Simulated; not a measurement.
# Ba2O6NaOs, PBE: a self-consistent calculation at fixed positions

Program: an electronic-structure code (development build), plane waves with its own PAW datasets. The cell is strained, with displaced atoms. It was generated, and needn't be a real material.

## Input

Lengths are in Å, energies in eV and positions fractional. Keys for the starting density, mixing and convergence are left out.

```yaml
crystal:
  lattice:
    - [-0.017985, 4.261647, 4.253259]
    - [4.232343, -0.007328, 4.242602]
    - [4.224545, 4.243192, 0.00047]
  atoms:
    - { symbol: Ba, position: [0.282029, 0.215056, 0.245819] }
    - { symbol: Ba, position: [0.791241, 0.732111, 0.747388] }
    - { symbol: O, position: [0.843633, 0.177815, 0.214933] }
    - { symbol: O, position: [0.241513, 0.758205, 0.235701] }
    - { symbol: O, position: [0.25229, 0.770993, 0.742075] }
    - { symbol: O, position: [0.783443, 0.22413, 0.791148] }
    - { symbol: O, position: [0.241549, 0.202737, 0.785445] }
    - { symbol: O, position: [0.805896, 0.736499, 0.214395] }
    - { symbol: Na, position: [0.478854, 0.514568, 0.524244] }
    - { symbol: Os, position: [0.991977, 0.978847, 0.01786] }
kpoints:
  mp_grid: { grid: [4, 4, 4], shift: [0.5, 0.5, 0.0] }
magnetization:
  spin_polarized: false
scf:
  occupations: { method: fermi_dirac }
  lower_state_search: "off"
hamiltonian:
  pseudopotentials: { kind: paw }
  xc: pbe
basis:
  ecutwfc: 420
```

## Result

- Free energy: -28178.5465 eV per cell, -2817.8547 eV per atom (its zero depends on the PAW datasets)
- Energy extrapolated to zero smearing: -28178.4577 eV per cell
- Valence electrons: 81
- k-points at the start of the run: 32
- Spin: not polarised

Electrons near each atom are the smooth valence density's integral over a sphere (radii in Å: Ba 1.40, O 0.95, Na 1.40, Os 1.40). The spheres may overlap, only waves up to 11 Å⁻¹ are summed, and the values aren't ionic charges.

| Atom | Electrons |
|---|---|
| Ba 1 | 7.33 |
| Ba 2 | 7.33 |
| O 3 | 5.83 |
| O 4 | 5.63 |
| O 5 | 5.62 |
| O 6 | 5.69 |
| O 7 | 5.62 |
| O 8 | 5.71 |
| Na 9 | 8.66 |
| Os 10 | 16.21 |

Long-wave Fourier components of the smooth valence density, as the integral over the cell of the density times exp(-iG·r), in electrons:

| h k l | d, Å | Re | Im |
|---|---|---|---|
| 1 0 0 | 4.922 | 11.5 | -2.17 |
| 0 1 0 | 4.906 | 10.5 | 3.33 |
| 1 1 1 | 4.894 | 7.49 | 1.56 |
| 0 0 1 | 4.894 | 9.80 | -0.05 |
| 1 0 1 | 4.256 | 18.7 | -0.16 |
| 1 1 0 | 4.248 | 18.7 | 0.95 |
| 0 1 1 | 4.237 | 19.4 | -4.79 |
| 1 -1 0 | 3.012 | 14.6 | -0.36 |
| 2 1 1 | 3.010 | 13.4 | -0.80 |
| 1 0 -1 | 3.003 | 14.9 | 6.47 |
| 0 1 -1 | 3.003 | 13.8 | 0.89 |
| 1 2 1 | 2.996 | 13.9 | -2.54 |
| 1 1 2 | 2.994 | 13.8 | -1.41 |
| 2 0 1 | 2.572 | 2.33 | -1.93 |

This state isn't known to be the ground state.
